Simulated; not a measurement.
# Ca2O4H4, a composed functional: a self-consistent calculation at fixed positions

Program: an electronic-structure code (development build), plane waves with its own PAW datasets. The cell is a known structure type with other elements put in, at an estimated volume, with no exact symmetry. It was generated, and needn't be a real material.

## Input

Lengths are in Å, energies in eV and positions fractional. Keys for the starting density, mixing and convergence are left out.

```yaml
crystal:
  lattice:
    - [-0.11986687, 6.16731812, -0.1024475]
    - [-3.48402564, 0.0691996, 0.0333215]
    - [-0.04552584, -0.08081116, 4.95956728]
  atoms:
    - { symbol: Ca, position: [0.000434, 0.999388, 0.000881] }
    - { symbol: Ca, position: [0.500884, 0.502055, 0.002037] }
    - { symbol: O, position: [0.336461, 0.996396, 0.75012] }
    - { symbol: O, position: [0.833873, 0.503695, 0.745632] }
    - { symbol: O, position: [0.16568, 0.49901, 0.252837] }
    - { symbol: O, position: [0.66601, 0.002601, 0.2545] }
    - { symbol: H, position: [0.334656, 0.003991, 0.547967] }
    - { symbol: H, position: [0.835523, 0.498904, 0.552827] }
    - { symbol: H, position: [0.168633, 0.497552, 0.451789] }
    - { symbol: H, position: [0.664192, 0.003487, 0.452538] }
kpoints:
  mp_grid: { grid: [3, 5, 4], shift: [0.5, 0.0, 0.0] }
magnetization:
  spin_polarized: false
scf:
  occupations: { method: fermi_dirac, width: 0.1187 }
  lower_state_search: "off"
hamiltonian:
  pseudopotentials: { kind: paw }
  xc: { exchange: { b88: 0.79, rpw86: 0.21 }, correlation: lyp }
basis:
  ecutwfc: 420
```

## Result

- Free energy: -6005.4756 eV per cell, -600.5476 eV per atom (its zero depends on the PAW datasets)
- Energy extrapolated to zero smearing: -6005.4756 eV per cell
- Valence electrons: 48
- k-points at the start of the run: 31
- Spin: not polarised

Electrons near each atom are the smooth valence density's integral over a sphere (radii in Å: Ca 1.40, O 0.95, H 0.66). The spheres may overlap, only waves up to 11 Å⁻¹ are summed, and the values aren't ionic charges.

| Atom | Electrons |
|---|---|
| Ca 1 | 8.56 |
| Ca 2 | 8.58 |
| O 3 | 5.82 |
| O 4 | 5.86 |
| O 5 | 5.84 |
| O 6 | 5.84 |
| H 7 | 0.97 |
| H 8 | 1.08 |
| H 9 | 1.01 |
| H 10 | 1.01 |

Long-wave Fourier components of the smooth valence density, as its integral over the cell times exp(-iG·r), in electrons:

| h k l | d, Å | Re | Im |
|---|---|---|---|
| 1 0 0 | 6.161 | -0.09 | 0.07 |
| 0 0 1 | 4.957 | 12.1 | -0.12 |
| 1 0 -1 | 3.927 | 0.03 | -0.13 |
| 1 0 1 | 3.800 | -0.10 | -0.16 |
| 0 1 0 | 3.482 | -0.01 | 0.18 |
| 1 1 0 | 3.084 | 1.12 | -0.04 |
| 2 0 0 | 3.081 | 1.54 | -0.03 |
| 1 -1 0 | 2.981 | 0.98 | 0.01 |
| 0 1 1 | 2.876 | -0.23 | 0.14 |
| 0 1 -1 | 2.823 | 0.38 | 0.09 |
| 2 0 -1 | 2.657 | 26.4 | -0.02 |
| 1 1 1 | 2.619 | 25.9 | -0.36 |
| 1 1 -1 | 2.618 | -3.73 | 0.02 |
| 1 -1 -1 | 2.593 | -3.64 | 0.04 |

This state isn't known to be the ground state.
